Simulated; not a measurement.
# CaCl6Pd, PBE: a self-consistent calculation at fixed positions

Program: an electronic-structure code (development build), plane waves with its own PAW datasets. The cell is a crystal's, with a point defect. It was generated, and needn't be a real material.

## Input

Lengths are in Å, energies in eV and positions fractional. Keys for the starting density, mixing and convergence are left out.

```yaml
crystal:
  lattice:
    - [3.163537, 5.63892, -0.188755]
    - [-3.182873, 5.650084, -0.203006]
    - [-3.163074, 1.675131, 6.084787]
  atoms:
    - { symbol: Ca, position: [0.524688, 0.986935, 0.503943] }
    - { symbol: Cl, position: [0.249231, 0.871753, 0.812223] }
    - { symbol: Cl, position: [0.936756, 0.446469, 0.788008] }
    - { symbol: Cl, position: [0.627136, 0.153693, 0.764692] }
    - { symbol: Cl, position: [0.806355, 0.081166, 0.270277] }
    - { symbol: Cl, position: [0.120618, 0.576216, 0.218895] }
    - { symbol: Pd, position: [0.411344, 0.850669, 0.255956] }
    - { symbol: Cl, position: [0.998121, 0.968975, 0.041944] }
kpoints:
  mp_grid: { grid: [4, 4, 3], shift: [0.5, 0.5, 0.0] }
magnetization:
  spin_polarized: false
scf:
  occupations: { method: fermi_dirac }
  lower_state_search: "off"
hamiltonian:
  pseudopotentials: { kind: paw }
  xc: pbe
basis:
  ecutwfc: 420
```

## Result

- Free energy: -15266.7265 eV per cell, -1908.3408 eV per atom (its zero depends on the PAW datasets)
- Energy extrapolated to zero smearing: -15266.6610 eV per cell
- Valence electrons: 70
- k-points at the start of the run: 24
- Spin: not polarised

Electrons near each atom are the smooth valence density's integral over a sphere (radii in Å: Ca 1.40, Cl 1.28, Pd 1.40). The spheres may overlap, only waves up to 11 Å⁻¹ are summed, and the values aren't ionic charges.

| Atom | Electrons |
|---|---|
| Ca 1 | 8.55 |
| Cl 2 | 6.12 |
| Cl 3 | 6.12 |
| Cl 4 | 6.22 |
| Cl 5 | 6.22 |
| Cl 6 | 6.31 |
| Pd 7 | 17.04 |
| Cl 8 | 6.36 |

Long-wave Fourier components of the smooth valence density, as its integral over the cell times exp(-iG·r), in electrons:

| h k l | d, Å | Re | Im |
|---|---|---|---|
| 0 0 1 | 6.146 | 1.35 | -11.4 |
| 1 1 0 | 5.495 | -0.31 | -6.95 |
| 0 1 1 | 5.249 | 11.0 | -7.36 |
| 1 0 0 | 5.247 | -8.27 | -4.81 |
| 0 1 0 | 4.828 | 22.9 | 11.2 |
| 1 0 -1 | 4.801 | 21.5 | -10.1 |
| 1 1 1 | 4.666 | 6.97 | -2.19 |
| 1 1 -1 | 3.695 | 15.1 | 1.36 |
| 1 0 1 | 3.487 | 4.78 | 3.63 |
| 0 1 2 | 3.479 | 0.54 | -5.08 |
| 1 2 1 | 3.237 | -5.30 | -2.71 |
| 2 1 0 | 3.228 | -3.69 | 8.83 |
| 1 -1 -1 | 3.173 | -5.56 | -8.16 |
| 0 1 -1 | 3.124 | -15.2 | 7.72 |

This state isn't known to be the ground state.
